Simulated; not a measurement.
# PrO3Ba, r2SCAN: a self-consistent calculation at fixed positions

Program: an electronic-structure code (development build), plane waves with its own PAW datasets. The cell is a known structure type with other elements put in, at an estimated volume. It was generated, and needn't be a real material.

## Input

Lengths are in Å, energies in eV and positions fractional. Keys for the starting density, mixing and convergence are left out.

```yaml
crystal:
  lattice:
    - [4.55701848, 0.0, 0.0]
    - [0.0, 4.55701848, 0.0]
    - [0.0, 0.0, 4.55701848]
  atoms:
    - { symbol: Pr, position: [0.0, 0.0, 0.0], spin: 1.0 }
    - { symbol: O, position: [0.5, 0.0, 0.0] }
    - { symbol: O, position: [0.0, 0.5, 0.0] }
    - { symbol: O, position: [0.0, 0.0, 0.5] }
    - { symbol: Ba, position: [0.5, 0.5, 0.5] }
kpoints:
  mp_grid: { grid: [4, 4, 4], shift: [0.5, 0.5, 0.5] }
magnetization:
  spin_polarized: true
scf:
  occupations: { method: gaussian, width: 0.0269 }
hamiltonian:
  pseudopotentials: { kind: paw }
  xc: r2scan
basis:
  ecutwfc: 500
```

## Result

- Free energy: -14627.1646 eV per cell, -2925.4329 eV per atom (its zero depends on the PAW datasets)
- Energy extrapolated to zero smearing: -14627.1646 eV per cell
- Valence electrons: 41
- k-points at the start of the run: 4
- Spin: collinear
- Total spin moment of the cell: about 1.0 μB

Electrons near each atom are the smooth valence density's integral over a sphere (radii in Å: Pr 1.40, O 0.95, Ba 1.40). The spheres may overlap, only waves up to 11 Å⁻¹ are summed, and the values aren't ionic charges. The spin moments are the program's own, from other spheres that don't overlap.

| Atom | Electrons | Spin moment, μB |
|---|---|---|
| Pr 1 | 10.54 | 1.16 |
| O 2 | 5.63 | -0.09 |
| O 3 | 5.63 | -0.09 |
| O 4 | 5.63 | -0.09 |
| Ba 5 | 7.26 | 0.00 |

Long-wave Fourier components of the smooth valence density, as the integral over the cell of the density times exp(-iG·r), in electrons:

| h k l | d, Å | Re | Im |
|---|---|---|---|
| 0 0 1 | 4.557 | 8.18 | 0.00 |
| 0 1 0 | 4.557 | 8.18 | 0.00 |
| 1 0 0 | 4.557 | 8.18 | 0.00 |
| 0 1 1 | 3.222 | 5.15 | 0.00 |
| 0 1 -1 | 3.222 | 5.15 | 0.00 |
| 1 0 1 | 3.222 | 5.15 | 0.00 |
| 1 0 -1 | 3.222 | 5.15 | 0.00 |
| 1 1 0 | 3.222 | 5.15 | 0.00 |
| 1 -1 0 | 3.222 | 5.15 | 0.00 |
| 1 1 1 | 2.631 | -10.5 | 0.00 |
| 1 1 -1 | 2.631 | -10.5 | 0.00 |
| 1 -1 1 | 2.631 | -10.5 | 0.00 |
| 1 -1 -1 | 2.631 | -10.5 | 0.00 |
| 0 0 2 | 2.279 | 15.8 | 0.00 |

This state isn't known to be the ground state. An open f shell has many self-consistent states, and a run often ends in a higher one.
